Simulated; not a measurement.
# Ag4In2Li2, revPBE: a self-consistent calculation at fixed positions

Program: an electronic-structure code (development build), plane waves with its own PAW datasets. The cell is a known structure type with other elements put in, at an estimated volume, with no exact symmetry. It was generated, and needn't be a real material.

## Input

Lengths are in Å, energies in eV and positions fractional. Keys for the starting density, mixing and convergence are left out.

```yaml
crystal:
  lattice:
    - [-3.20447907, 6.47855011, 3.23142213]
    - [3.19843904, 0.01259092, 3.20020026]
    - [3.21579678, 3.24731682, -0.00476682]
  atoms:
    - { symbol: Ag, position: [0.13971, 0.402162, 0.208258] }
    - { symbol: Ag, position: [0.636869, 0.886708, 0.259937] }
    - { symbol: Ag, position: [0.394879, 0.14695, 0.743254] }
    - { symbol: Ag, position: [0.871537, 0.654675, 0.716937] }
    - { symbol: In, position: [0.976937, 0.966118, 0.035768] }
    - { symbol: In, position: [0.494136, 0.526444, 0.005395] }
    - { symbol: Li, position: [0.240837, 0.789236, 0.509917] }
    - { symbol: Li, position: [0.75412, 0.279226, 0.454713] }
kpoints:
  mp_grid: { grid: [3, 5, 5], shift: [0.0, 0.5, 0.5] }
magnetization:
  spin_polarized: false
scf:
  occupations: { method: fermi_dirac, width: 0.025 }
  lower_state_search: "off"
hamiltonian:
  pseudopotentials: { kind: paw }
  xc: revpbe
basis:
  ecutwfc: 420
```

## Result

- Free energy: -42003.6731 eV per cell, -5250.4591 eV per atom (its zero depends on the PAW datasets)
- Energy extrapolated to zero smearing: -42003.6703 eV per cell
- Valence electrons: 108
- k-points at the start of the run: 38
- Spin: not polarised

Electrons near each atom are the smooth valence density's integral over a sphere (radii in Å: Ag 1.40, In 1.40, Li 1.40). The spheres may overlap, only waves up to 11 Å⁻¹ are summed, and the values aren't ionic charges.

| Atom | Electrons |
|---|---|
| Ag 1 | 18.15 |
| Ag 2 | 18.21 |
| Ag 3 | 18.15 |
| Ag 4 | 18.20 |
| In 5 | 11.68 |
| In 6 | 11.67 |
| Li 7 | 2.83 |
| Li 8 | 2.92 |

Long-wave Fourier components of the smooth valence density, as the integral over the cell of the density times exp(-iG·r), in electrons:

| h k l | d, Å | Re | Im |
|---|---|---|---|
| 1 0 0 | 7.449 | -1.86 | 2.98 |
| 1 0 1 | 3.904 | 0.79 | -7.33 |
| 0 1 1 | 3.872 | -1.95 | -1.75 |
| 0 1 0 | 3.863 | -0.25 | 4.94 |
| 0 0 1 | 3.727 | 12.7 | -2.55 |
| 2 0 0 | 3.724 | 11.4 | 3.01 |
| 1 1 1 | 3.719 | 14.0 | 0.14 |
| 1 -1 0 | 3.700 | 15.5 | 0.49 |
| 2 0 1 | 3.240 | -32.2 | 2.62 |
| 1 1 0 | 3.210 | -32.4 | 12.0 |
| 1 -1 -1 | 3.209 | -33.2 | 5.61 |
| 2 1 1 | 2.963 | 2.95 | 8.01 |
| 1 0 -1 | 2.956 | 0.93 | -1.41 |
| 2 -1 0 | 2.947 | 2.08 | 2.46 |

This state isn't known to be the ground state.
